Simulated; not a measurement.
# Nd2Cu2Rb2, r2SCAN: a self-consistent calculation at fixed positions

Program: an electronic-structure code (development build), plane waves with its own PAW datasets. The cell is a known structure type with other elements put in, at an estimated volume. It was generated, and needn't be a real material.

## Input

Lengths are in Å, energies in eV and positions fractional. Keys for the starting density, mixing and convergence are left out.

```yaml
crystal:
  lattice:
    - [4.797995, 0.0, 0.0]
    - [-2.398998, 4.155189, 0.0]
    - [0.0, 0.0, 8.91447]
  atoms:
    - { symbol: Nd, position: [0.0, 0.0, 0.0] }
    - { symbol: Nd, position: [0.0, 0.0, 0.5] }
    - { symbol: Cu, position: [0.3333, 0.6667, 0.25] }
    - { symbol: Cu, position: [0.6666, 0.3333, 0.75] }
    - { symbol: Rb, position: [0.3333, 0.6667, 0.75] }
    - { symbol: Rb, position: [0.6666, 0.3333, 0.25] }
kpoints:
  mp_grid: { grid: [4, 4, 2], shift: [0.0, 0.0, 0.0] }
magnetization:
  spin_polarized: false
scf:
  occupations: { method: fermi_dirac }
  lower_state_search: standard
hamiltonian:
  pseudopotentials: { kind: paw }
  xc: r2scan
basis:
  ecutwfc: 500
```

## Result

- Free energy: -34497.9136 eV per cell, -5749.6523 eV per atom (its zero depends on the PAW datasets)
- Energy extrapolated to zero smearing: -34497.4889 eV per cell
- Valence electrons: 84
- k-points at the start of the run: 14
- Spin: not polarised

Electrons near each atom are the smooth valence density's integral over a sphere (radii in Å: Nd 1.40, Cu 1.40, Rb 1.40). The spheres may overlap, only waves up to 11 Å⁻¹ are summed, and the values aren't ionic charges.

| Atom | Electrons |
|---|---|
| Nd 1 | 11.49 |
| Nd 2 | 11.49 |
| Cu 3 | 18.38 |
| Cu 4 | 18.38 |
| Rb 5 | 7.66 |
| Rb 6 | 7.66 |

Long-wave Fourier components of the smooth valence density, as its integral over the cell times exp(-iG·r), in electrons:

| h k l | d, Å | Re | Im |
|---|---|---|---|
| 0 0 2 | 4.457 | -26.5 | 0.00 |
| 0 1 0 | 4.155 | -4.24 | 0.00 |
| 1 0 0 | 4.155 | -4.26 | -0.01 |
| 1 -1 0 | 4.155 | -4.26 | -0.01 |
| 0 1 1 | 3.766 | 18.6 | 0.00 |
| 0 1 -1 | 3.766 | -18.6 | 0.00 |
| 1 0 1 | 3.766 | -18.7 | -0.01 |
| 1 0 -1 | 3.766 | 18.7 | 0.01 |
| 1 -1 1 | 3.766 | 18.7 | 0.01 |
| 1 -1 -1 | 3.766 | -18.7 | -0.01 |
| 0 1 2 | 3.039 | 32.0 | 0.00 |
| 0 1 -2 | 3.039 | 32.0 | 0.00 |
| 1 0 2 | 3.039 | 32.0 | 0.01 |
| 1 0 -2 | 3.039 | 32.0 | 0.01 |

This state isn't known to be the ground state.
